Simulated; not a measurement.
# Cl6NaBi2Rh, PBE: a self-consistent calculation at fixed positions

Program: an electronic-structure code (development build), plane waves with its own PAW datasets. The cell is a known structure type with other elements put in, at an estimated volume. It was generated, and needn't be a real material.

## Input

Lengths are in Å, energies in eV and positions fractional. Keys for the starting density, mixing and convergence are left out.

```yaml
crystal:
  lattice:
    - [0.0, 5.000235, 5.000235]
    - [5.000235, 0.0, 5.000235]
    - [5.000235, 5.000235, 0.0]
  atoms:
    - { symbol: Cl, position: [0.767, 0.233, 0.233] }
    - { symbol: Cl, position: [0.233, 0.767, 0.233] }
    - { symbol: Cl, position: [0.233, 0.767, 0.767] }
    - { symbol: Cl, position: [0.767, 0.233, 0.767] }
    - { symbol: Cl, position: [0.233, 0.233, 0.767] }
    - { symbol: Cl, position: [0.767, 0.767, 0.233] }
    - { symbol: Na, position: [0.5, 0.5, 0.5] }
    - { symbol: Bi, position: [0.25, 0.25, 0.25] }
    - { symbol: Bi, position: [0.75, 0.75, 0.75] }
    - { symbol: Rh, position: [0.0, 0.0, 0.0] }
kpoints:
  mp_grid: { grid: [3, 3, 3], shift: [0.0, 0.0, 0.0] }
magnetization:
  spin_polarized: false
scf:
  occupations: { method: fermi_dirac }
  lower_state_search: "off"
hamiltonian:
  pseudopotentials: { kind: paw }
  xc: pbe
basis:
  ecutwfc: 420
```

## Result

- Free energy: -39163.5676 eV per cell, -3916.3568 eV per atom (its zero depends on the PAW datasets)
- Energy extrapolated to zero smearing: -39163.3869 eV per cell
- Valence electrons: 98
- k-points at the start of the run: 4
- Spin: not polarised

Electrons near each atom are the smooth valence density's integral over a sphere (radii in Å: Cl 1.28, Na 1.40, Bi 1.40, Rh 1.40). The spheres may overlap, only waves up to 11 Å⁻¹ are summed, and the values aren't ionic charges.

| Atom | Electrons |
|---|---|
| Cl 1 | 6.21 |
| Cl 2 | 6.21 |
| Cl 3 | 6.21 |
| Cl 4 | 6.21 |
| Cl 5 | 6.21 |
| Cl 6 | 6.21 |
| Na 7 | 8.34 |
| Bi 8 | 12.50 |
| Bi 9 | 12.50 |
| Rh 10 | 16.45 |

Long-wave Fourier components of the smooth valence density, as its integral over the cell times exp(-iG·r), in electrons:

| h k l | d, Å | Re | Im |
|---|---|---|---|
| 0 0 1 | 5.774 | 10.4 | 0.00 |
| 0 1 0 | 5.774 | 10.4 | 0.00 |
| 1 0 0 | 5.774 | 10.4 | 0.00 |
| 1 1 1 | 5.774 | 10.4 | 0.00 |
| 0 1 1 | 5.000 | 10.2 | 0.00 |
| 1 0 1 | 5.000 | 10.2 | 0.00 |
| 1 1 0 | 5.000 | 10.2 | 0.00 |
| 0 1 -1 | 3.536 | 28.9 | 0.00 |
| 1 0 -1 | 3.536 | 28.9 | 0.00 |
| 1 1 2 | 3.536 | 28.9 | 0.00 |
| 1 -1 0 | 3.536 | 28.9 | 0.00 |
| 1 2 1 | 3.536 | 28.9 | 0.00 |
| 2 1 1 | 3.536 | 28.9 | 0.00 |
| 0 1 2 | 3.015 | 3.31 | 0.00 |

This state isn't known to be the ground state.
